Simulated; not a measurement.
# Se4I4As4, r2SCAN: a self-consistent calculation at fixed positions

Program: an electronic-structure code (development build), plane waves with its own PAW datasets. The cell is a slab in vacuum. It was generated, and needn't be a real material.

## Input

Lengths are in Å, energies in eV and positions fractional. Keys for the starting density, mixing and convergence are left out.

```yaml
crystal:
  lattice:
    - [9.492259, 0.0, 0.0]
    - [-0.073872, 8.693404, 0.0]
    - [0.0, 0.0, 20.07675314]
  atoms:
    - { symbol: Se, position: [0.167232, 0.050317, 0.55843811] }
    - { symbol: Se, position: [0.325984, 0.389119, 0.45902894] }
    - { symbol: Se, position: [0.809299, 0.870082, 0.54555034] }
    - { symbol: Se, position: [0.676248, 0.578041, 0.44541695] }
    - { symbol: I, position: [0.920505, 0.265159, 0.44785388] }
    - { symbol: I, position: [0.570439, 0.194863, 0.55739494] }
    - { symbol: I, position: [0.078536, 0.707487, 0.45416432] }
    - { symbol: I, position: [0.406337, 0.73806, 0.5577554] }
    - { symbol: As, position: [0.136058, 0.312384, 0.57662477] }
    - { symbol: As, position: [0.35787, 0.125601, 0.4798153] }
    - { symbol: As, position: [0.850522, 0.605656, 0.52944542] }
    - { symbol: As, position: [0.639881, 0.864963, 0.42337523] }
kpoints:
  mp_grid: { grid: [2, 2, 1], shift: [0.5, 0.5, 0.0] }
magnetization:
  spin_polarized: false
scf:
  occupations: { method: fermi_dirac }
  lower_state_search: "off"
hamiltonian:
  pseudopotentials: { kind: paw }
  xc: r2scan
efield:
  axis: 3
  dipole_correction: true
  amplitude: -0.26
basis:
  ecutwfc: 500
```

## Result

- Free energy: -71478.0583 eV per cell, -5956.5049 eV per atom (its zero depends on the PAW datasets)
- Energy extrapolated to zero smearing: -71477.8716 eV per cell
- Valence electrons: 192
- k-points at the start of the run: 2
- Spin: not polarised

Electrons near each atom are the smooth valence density's integral over a sphere (radii in Å: Se 1.40, I 1.40, As 1.40). The spheres may overlap, only waves up to 11 Å⁻¹ are summed, and the values aren't ionic charges.

| Atom | Electrons |
|---|---|
| Se 1 | 14.96 |
| Se 2 | 14.84 |
| Se 3 | 14.84 |
| Se 4 | 14.88 |
| I 5 | 14.99 |
| I 6 | 15.05 |
| I 7 | 15.00 |
| I 8 | 14.99 |
| As 9 | 13.64 |
| As 10 | 13.90 |
| As 11 | 13.92 |
| As 12 | 13.49 |

Long-wave Fourier components of the smooth valence density, as the integral over the cell of the density times exp(-iG·r), in electrons:

| h k l | d, Å | Re | Im |
|---|---|---|---|
| 0 0 1 | 20.077 | -179 | 3.50 |
| 0 0 2 | 10.038 | 144 | -5.82 |
| 1 0 0 | 9.492 | -0.59 | -0.32 |
| 0 1 0 | 8.693 | 1.01 | 0.43 |
| 1 0 1 | 8.581 | 9.68 | 1.34 |
| 1 0 -1 | 8.581 | -9.03 | -0.51 |
| 0 1 1 | 7.978 | 4.77 | 8.10 |
| 0 1 -1 | 7.978 | -5.65 | -9.17 |
| 1 0 2 | 6.897 | -14.9 | -2.18 |
| 1 0 -2 | 6.897 | 15.6 | 0.76 |
| 0 0 3 | 6.692 | -94.0 | 6.26 |
| 0 1 2 | 6.572 | -9.09 | -15.5 |
| 0 1 -2 | 6.572 | 7.01 | 17.1 |
| 1 -1 0 | 6.438 | 22.7 | -4.37 |

This state isn't known to be the ground state.
